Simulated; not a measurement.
# Dy3Pd3Tl3, revPBE: a self-consistent calculation at fixed positions

Program: an electronic-structure code (development build), plane waves with its own PAW datasets. The cell is a known structure type with other elements put in, at an estimated volume. It was generated, and needn't be a real material.

## Input

Lengths are in Å, energies in eV and positions fractional. Keys for the starting density, mixing and convergence are left out.

```yaml
crystal:
  lattice:
    - [7.6552343, 0.0, 0.0]
    - [-3.82761715, 6.62962912, 0.0]
    - [0.0, 0.0, 3.91561337]
  atoms:
    - { symbol: Dy, position: [0.585, 0.0, 0.5] }
    - { symbol: Dy, position: [0.415, 0.415, 0.5] }
    - { symbol: Dy, position: [0.0, 0.585, 0.5] }
    - { symbol: Pd, position: [0.0, 0.0, 0.5] }
    - { symbol: Tl, position: [0.245, 0.0, 0.0] }
    - { symbol: Tl, position: [0.755, 0.755, 0.0] }
    - { symbol: Tl, position: [0.0, 0.245, 0.0] }
    - { symbol: Pd, position: [0.3333, 0.6667, 0.0] }
    - { symbol: Pd, position: [0.6667, 0.3333, 0.0] }
kpoints:
  mp_grid: { grid: [3, 3, 5], shift: [0.0, 0.0, 0.0] }
magnetization:
  spin_polarized: false
scf:
  occupations: { method: fermi_dirac }
  lower_state_search: "off"
hamiltonian:
  pseudopotentials: { kind: paw }
  xc: revpbe
basis:
  ecutwfc: 420
```

## Result

- Free energy: -87133.9661 eV per cell, -9681.5518 eV per atom (its zero depends on the PAW datasets)
- Energy extrapolated to zero smearing: -87132.7820 eV per cell
- Valence electrons: 153
- k-points at the start of the run: 12
- Spin: not polarised

Electrons near each atom are the smooth valence density's integral over a sphere (radii in Å: Dy 1.40, Pd 1.40, Tl 1.40). The spheres may overlap, only waves up to 11 Å⁻¹ are summed, and the values aren't ionic charges.

| Atom | Electrons |
|---|---|
| Dy 1 | 17.89 |
| Dy 2 | 17.89 |
| Dy 3 | 17.89 |
| Pd 4 | 17.51 |
| Tl 5 | 11.46 |
| Tl 6 | 11.46 |
| Tl 7 | 11.46 |
| Pd 8 | 17.33 |
| Pd 9 | 17.33 |

Long-wave Fourier components of the smooth valence density, as its integral over the cell times exp(-iG·r), in electrons:

| h k l | d, Å | Re | Im |
|---|---|---|---|
| 1 0 0 | 6.630 | -0.91 | 0.00 |
| 0 1 0 | 6.630 | -0.91 | 0.00 |
| 1 -1 0 | 6.630 | -0.93 | 0.00 |
| 0 0 1 | 3.916 | -4.34 | 0.00 |
| 1 1 0 | 3.828 | 14.8 | 11.1 |
| 2 -1 0 | 3.828 | 14.8 | -11.1 |
| 1 -2 0 | 3.828 | 14.8 | 11.1 |
| 0 1 1 | 3.372 | -7.37 | 0.00 |
| 0 1 -1 | 3.372 | -7.37 | 0.00 |
| 1 0 1 | 3.372 | -7.37 | 0.00 |
| 1 0 -1 | 3.372 | -7.37 | 0.00 |
| 1 -1 1 | 3.372 | -7.38 | 0.00 |
| 1 -1 -1 | 3.372 | -7.38 | 0.00 |
| 2 0 0 | 3.315 | 18.9 | 0.00 |

This state isn't known to be the ground state.
